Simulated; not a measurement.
# Cr2S2, r2SCAN +U: a self-consistent calculation at fixed positions

Program: an electronic-structure code (development build), plane waves with its own PAW datasets. The cell is a known structure type with other elements put in, at an estimated volume. It was generated, and needn't be a real material.

## Input

Lengths are in Å, energies in eV and positions fractional. Keys for the starting density, mixing and convergence are left out.

```yaml
crystal:
  lattice:
    - [5.17569368, 2.58784684, 2.58784684]
    - [2.58784684, 5.17569368, 2.58784684]
    - [2.58784684, 2.58784684, 5.17569368]
  atoms:
    - { symbol: Cr, position: [0.0, 0.0, 0.0], spin: 4.0 }
    - { symbol: Cr, position: [0.5, 0.5, 0.5], spin: -4.0 }
    - { symbol: S, position: [0.25, 0.25, 0.25] }
    - { symbol: S, position: [0.75, 0.75, 0.75] }
kpoints:
  mp_grid: { grid: [6, 6, 6], shift: [0.5, 0.5, 0.5] }
magnetization:
  spin_polarized: true
scf:
  occupations: { method: fermi_dirac, width: 0.0565 }
hamiltonian:
  pseudopotentials: { kind: paw }
  xc: r2scan
  hubbard:
    projectors: all-electron-ortho-atomic
    sites: [{ species: Cr, l: d, u_eff: 5.63 }]
basis:
  ecutwfc: 500
```

## Result

- Free energy: -8576.5775 eV per cell, -2144.1444 eV per atom (its zero depends on the PAW datasets)
- Energy extrapolated to zero smearing: -8576.5771 eV per cell
- Valence electrons: 40
- k-points at the start of the run: 108 (the crystal's symmetry wasn't imposed)
- Spin: collinear
- Total spin moment of the cell: about -8.0 μB

Electrons near each atom are the smooth valence density's integral over a sphere (radii in Å: Cr 1.40, S 1.32). The spheres may overlap, only waves up to 11 Å⁻¹ are summed, and the values aren't ionic charges. The spin moments are the program's own, from other spheres that don't overlap.

| Atom | Electrons | Spin moment, μB |
|---|---|---|
| Cr 1 | 12.92 | -3.70 |
| Cr 2 | 12.92 | -3.70 |
| S 3 | 5.52 | 0.12 |
| S 4 | 5.52 | 0.12 |

Long-wave Fourier components of the smooth valence density, as the integral over the cell of the density times exp(-iG·r), in electrons:

| h k l | d, Å | Re | Im |
|---|---|---|---|
| 0 0 1 | 3.121 | -0.03 | 0.00 |
| 1 0 0 | 3.121 | 0.03 | 0.00 |
| 0 1 1 | 2.988 | 13.3 | 0.00 |
| 2 2 2 | 2.988 | 13.3 | 0.00 |
| 1 0 1 | 2.988 | 13.3 | 0.00 |
| 1 1 0 | 2.988 | 13.3 | 0.00 |
| 1 2 1 | 2.588 | 20.8 | 0.00 |
| 1 1 2 | 2.588 | 20.9 | 0.00 |
| 2 1 1 | 2.588 | 20.9 | 0.00 |
| 1 2 2 | 2.375 | -0.05 | 0.00 |
| 2 2 1 | 2.375 | 0.05 | 0.00 |
| 3 2 2 | 1.992 | 0.12 | 0.00 |
| 2 2 3 | 1.992 | -0.12 | 0.00 |
| 3 2 3 | 1.830 | 13.1 | 0.00 |

This state isn't known to be the ground state.
